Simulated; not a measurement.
# Fe2Cr4O8, PBE +U: a self-consistent calculation at fixed positions

Program: an electronic-structure code (development build), plane waves with its own PAW datasets. The cell is a known structure type with other elements put in, at an estimated volume. It was generated, and needn't be a real material.

## Input

Lengths are in Å, energies in eV and positions fractional. Keys for the starting density, mixing and convergence are left out.

```yaml
crystal:
  lattice:
    - [0.0, 3.91775003, 3.91775003]
    - [3.91775003, 0.0, 3.91775003]
    - [3.91775003, 3.91775003, 0.0]
  atoms:
    - { symbol: Fe, position: [0.125, 0.125, 0.125] }
    - { symbol: Fe, position: [0.875, 0.875, 0.875] }
    - { symbol: Cr, position: [0.5, 0.5, 0.5] }
    - { symbol: Cr, position: [0.0, 0.5, 0.5] }
    - { symbol: Cr, position: [0.5, 0.5, 0.0] }
    - { symbol: Cr, position: [0.5, 0.0, 0.5] }
    - { symbol: O, position: [0.2639, 0.2639, 0.2639] }
    - { symbol: O, position: [0.2917, 0.7361, 0.7361] }
    - { symbol: O, position: [0.2639, 0.2639, 0.7083] }
    - { symbol: O, position: [0.7361, 0.2917, 0.7361] }
    - { symbol: O, position: [0.7083, 0.2639, 0.2639] }
    - { symbol: O, position: [0.7361, 0.7361, 0.7361] }
    - { symbol: O, position: [0.2639, 0.7083, 0.2639] }
    - { symbol: O, position: [0.7361, 0.7361, 0.2917] }
kpoints:
  mp_grid: { grid: [4, 4, 4], shift: [0.0, 0.0, 0.0] }
magnetization:
  spin_polarized: true
scf:
  occupations: { method: cold, width: 0.0113 }
hamiltonian:
  pseudopotentials: { kind: paw }
  xc: pbe
  hubbard:
    projectors: all-electron-ortho-atomic
    sites:
      - { species: Cr, l: d, u: 7.19, j: 1.0 }
      - { species: Fe, l: d, u: 3.59, j: 0.89 }
total_charge: -1
basis:
  ecutwfc: 420
```

## Result

- Free energy: -26978.1484 eV per cell, -1927.0106 eV per atom (its zero depends on the PAW datasets)
- Energy extrapolated to zero smearing: -26978.1484 eV per cell
- Valence electrons: 137
- k-points at the start of the run: 36 (the crystal's symmetry wasn't imposed)
- Spin: collinear
- Total spin moment of the cell: about 5.0 μB

Electrons near each atom are the smooth valence density's integral over a sphere (radii in Å: Fe 1.40, Cr 1.40, O 0.95). The spheres may overlap, only waves up to 11 Å⁻¹ are summed, and the values aren't ionic charges. The spin moments are the program's own, from other spheres that don't overlap.

| Atom | Electrons | Spin moment, μB |
|---|---|---|
| Fe 1 | 16.65 | -2.65 |
| Fe 2 | 16.65 | -2.65 |
| Cr 3 | 15.65 | 2.23 |
| Cr 4 | 15.65 | 2.23 |
| Cr 5 | 15.65 | 2.23 |
| Cr 6 | 15.65 | 2.23 |
| O 7 | 6.03 | 0.00 |
| O 8 | 6.03 | 0.00 |
| O 9 | 6.03 | 0.00 |
| O 10 | 6.03 | 0.00 |
| O 11 | 6.03 | 0.00 |
| O 12 | 6.03 | 0.00 |
| O 13 | 6.03 | 0.00 |
| O 14 | 6.03 | 0.00 |

Long-wave Fourier components of the smooth valence density, as its integral over the cell times exp(-iG·r), in electrons:

| h k l | d, Å | Re | Im |
|---|---|---|---|
| 1 1 1 | 4.524 | 9.16 | 0.00 |
| 0 0 1 | 4.524 | -9.16 | 0.00 |
| 0 1 0 | 4.524 | -9.16 | 0.00 |
| 1 0 0 | 4.524 | -9.16 | 0.00 |
| 1 2 1 | 2.770 | -23.0 | 0.00 |
| 2 1 1 | 2.770 | -22.9 | 0.00 |
| 0 1 -1 | 2.770 | 22.9 | 0.00 |
| 1 0 -1 | 2.770 | 23.0 | 0.00 |
| 1 1 2 | 2.770 | -23.0 | 0.00 |
| 1 -1 0 | 2.770 | 23.0 | 0.00 |
| 0 1 2 | 2.362 | -28.3 | 0.00 |
| 0 2 1 | 2.362 | -28.3 | 0.00 |
| 1 0 2 | 2.362 | -28.2 | 0.00 |
| 1 1 -1 | 2.362 | 28.2 | 0.00 |

This state isn't known to be the ground state.
